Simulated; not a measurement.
# Cu2Bi4O8, PBE: a self-consistent calculation at fixed positions

Program: an electronic-structure code (development build), plane waves with its own PAW datasets. The cell matches entry 2002233 of the Crystallography Open Database, at 0.974 times its volume per atom.

## Input

Lengths are in Å, energies in eV and positions fractional. Keys for the starting density, mixing and convergence are left out.

```yaml
crystal:
  lattice:
    - [0.0, 0.0, 5.762229]
    - [4.20495, -4.20495, 2.881114]
    - [4.20495, 4.20495, -2.881114]
  atoms:
    - { symbol: Cu, position: [0.1763, 0.0, 0.0] }
    - { symbol: Cu, position: [0.671, 0.0, 0.0] }
    - { symbol: Bi, position: [0.3316, 0.8367, 0.4999] }
    - { symbol: Bi, position: [0.1683, 0.5001, 0.8367] }
    - { symbol: Bi, position: [0.6684, 0.1633, 0.5001] }
    - { symbol: Bi, position: [0.8317, 0.4999, 0.1633] }
    - { symbol: O, position: [0.857, 0.895, 0.301] }
    - { symbol: O, position: [0.752, 0.699, 0.895] }
    - { symbol: O, position: [0.451, 0.105, 0.699] }
    - { symbol: O, position: [0.556, 0.301, 0.105] }
    - { symbol: O, position: [0.262, 0.101, 0.303] }
    - { symbol: O, position: [0.363, 0.697, 0.101] }
    - { symbol: O, position: [0.06, 0.899, 0.697] }
    - { symbol: O, position: [0.959, 0.303, 0.899] }
kpoints:
  mp_grid: { grid: [4, 3, 3], shift: [0.5, 0.5, 0.5] }
magnetization:
  spin_polarized: false
scf:
  occupations: { method: fermi_dirac }
  lower_state_search: "off"
hamiltonian:
  pseudopotentials: { kind: paw }
  xc: pbe
basis:
  ecutwfc: 420
```

## Result

- Free energy: -67368.2735 eV per cell, -4812.0195 eV per atom (its zero depends on the PAW datasets)
- Energy extrapolated to zero smearing: -67368.2181 eV per cell
- Valence electrons: 146
- k-points at the start of the run: 18
- Spin: not polarised

Electrons near each atom are the smooth valence density's integral over a sphere (radii in Å: Cu 1.40, Bi 1.40, O 0.95). The spheres may overlap, only waves up to 11 Å⁻¹ are summed, and the values aren't ionic charges.

| Atom | Electrons |
|---|---|
| Cu 1 | 19.44 |
| Cu 2 | 19.47 |
| Bi 3 | 12.78 |
| Bi 4 | 12.78 |
| Bi 5 | 12.78 |
| Bi 6 | 12.78 |
| O 7 | 5.66 |
| O 8 | 5.66 |
| O 9 | 5.66 |
| O 10 | 5.66 |
| O 11 | 5.67 |
| O 12 | 5.67 |
| O 13 | 5.67 |
| O 14 | 5.67 |

Long-wave Fourier components of the smooth valence density, as the integral over the cell of the density times exp(-iG·r), in electrons:

| h k l | d, Å | Re | Im |
|---|---|---|---|
| 0 0 1 | 5.947 | 33.9 | 0.00 |
| 0 1 0 | 5.947 | 33.9 | 0.00 |
| 1 0 0 | 4.753 | -0.95 | -0.51 |
| 1 0 -1 | 4.753 | -0.95 | -0.51 |
| 1 1 0 | 4.753 | -0.95 | -0.51 |
| 1 1 -1 | 4.753 | -0.95 | -0.51 |
| 0 1 1 | 4.205 | 0.56 | 0.00 |
| 0 1 -1 | 4.205 | 0.56 | 0.00 |
| 1 0 -2 | 3.150 | -18.9 | -9.16 |
| 1 1 1 | 3.150 | -18.9 | -9.16 |
| 1 2 0 | 3.150 | 18.5 | 8.88 |
| 1 -1 -1 | 3.150 | 18.5 | 8.88 |
| 1 0 1 | 3.150 | 18.5 | 8.88 |
| 1 1 -2 | 3.150 | 18.5 | 8.88 |

This state isn't known to be the ground state.
